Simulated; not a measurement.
# Be15B8, a composed functional: a self-consistent calculation at fixed positions

Program: an electronic-structure code (development build), plane waves with its own PAW datasets. The cell is a crystal's, with a point defect. It was generated, and needn't be a real material.

## Input

Lengths are in Å, energies in eV and positions fractional. Keys for the starting density, mixing and convergence are left out.

```yaml
crystal:
  lattice:
    - [-2.424916, 4.803567, 2.387226]
    - [4.750948, -0.041258, 4.758084]
    - [4.720898, 4.744704, -0.011207]
  atoms:
    - { symbol: Be, position: [0.14105, 0.212447, 0.102078] }
    - { symbol: Be, position: [0.124859, 0.158772, 0.611962] }
    - { symbol: Be, position: [0.145806, 0.707215, 0.084062] }
    - { symbol: Be, position: [0.143051, 0.701354, 0.630811] }
    - { symbol: Be, position: [0.630948, 0.941806, 0.621511] }
    - { symbol: Be, position: [0.634691, 0.445736, 0.121552] }
    - { symbol: Be, position: [0.613595, 0.417446, 0.641364] }
    - { symbol: Be, position: [0.3746, 0.589919, 0.356631] }
    - { symbol: Be, position: [0.366833, 0.557912, 0.876241] }
    - { symbol: Be, position: [0.396677, 0.067924, 0.358706] }
    - { symbol: Be, position: [0.364938, 0.065688, 0.879174] }
    - { symbol: Be, position: [0.876477, 0.316633, 0.365567] }
    - { symbol: Be, position: [0.877316, 0.332967, 0.850143] }
    - { symbol: Be, position: [0.872501, 0.824582, 0.400042] }
    - { symbol: Be, position: [0.9056, 0.815893, 0.856935] }
    - { symbol: B, position: [0.962971, 0.003613, 0.022348] }
    - { symbol: B, position: [0.004535, 0.00371, 0.490297] }
    - { symbol: B, position: [0.998899, 0.505354, 0.973137] }
    - { symbol: B, position: [0.017606, 0.511251, 0.491259] }
    - { symbol: B, position: [0.485522, 0.766964, 0.992316] }
    - { symbol: B, position: [0.498964, 0.74414, 0.528899] }
    - { symbol: B, position: [0.508563, 0.249237, 0.005692] }
    - { symbol: B, position: [0.486261, 0.236267, 0.494976] }
kpoints:
  mp_grid: { grid: [3, 3, 4], shift: [0.5, 0.5, 0.0] }
magnetization:
  spin_polarized: false
scf:
  occupations: { method: fermi_dirac }
  lower_state_search: "off"
hamiltonian:
  pseudopotentials: { kind: paw }
  xc: { exchange: { rpbe: 0.87, slater: 0.13 }, correlation: pbe }
basis:
  ecutwfc: 420
```

## Result

- Free energy: -2626.2147 eV per cell, -114.1832 eV per atom (its zero depends on the PAW datasets)
- Energy extrapolated to zero smearing: -2626.0895 eV per cell
- Valence electrons: 54
- k-points at the start of the run: 19
- Spin: not polarised

Electrons near each atom are the smooth valence density's integral over a sphere (radii in Å: Be 1.31, B 1.15). The spheres may overlap, only waves up to 11 Å⁻¹ are summed, and the values aren't ionic charges.

| Atom | Electrons |
|---|---|
| Be 1 | 2.26 |
| Be 2 | 2.29 |
| Be 3 | 2.25 |
| Be 4 | 2.46 |
| Be 5 | 2.36 |
| Be 6 | 2.20 |
| Be 7 | 2.13 |
| Be 8 | 2.06 |
| Be 9 | 2.40 |
| Be 10 | 2.32 |
| Be 11 | 2.17 |
| Be 12 | 2.07 |
| Be 13 | 2.31 |
| Be 14 | 2.27 |
| Be 15 | 2.25 |
| B 16 | 2.57 |
| B 17 | 3.03 |
| B 18 | 3.02 |
| B 19 | 2.75 |
| B 20 | 2.79 |
| B 21 | 2.84 |
| B 22 | 2.82 |
| B 23 | 2.86 |

Long-wave Fourier components of the smooth valence density, as its integral over the cell times exp(-iG·r), in electrons:

| h k l | d, Å | Re | Im |
|---|---|---|---|
| 0 1 0 | 5.754 | -0.55 | -0.22 |
| 0 1 1 | 5.712 | -3.04 | -0.44 |
| 1 0 0 | 5.546 | 0.77 | -1.55 |
| 0 0 1 | 5.487 | -0.73 | 1.79 |
| 1 0 1 | 4.784 | -0.01 | -0.83 |
| 1 -1 0 | 4.411 | -0.54 | -0.82 |
| 1 1 1 | 4.366 | 0.72 | -1.03 |
| 1 -1 -1 | 3.679 | -0.13 | 0.27 |
| 1 1 0 | 3.675 | 0.99 | 0.42 |
| 1 0 -1 | 3.376 | 0.45 | 0.06 |
| 0 2 1 | 3.362 | -0.95 | 0.57 |
| 1 -1 1 | 3.239 | -0.99 | -0.99 |
| 0 1 -1 | 3.224 | -0.20 | -0.16 |
| 1 1 2 | 3.206 | -1.18 | -0.88 |

This state isn't known to be the ground state.
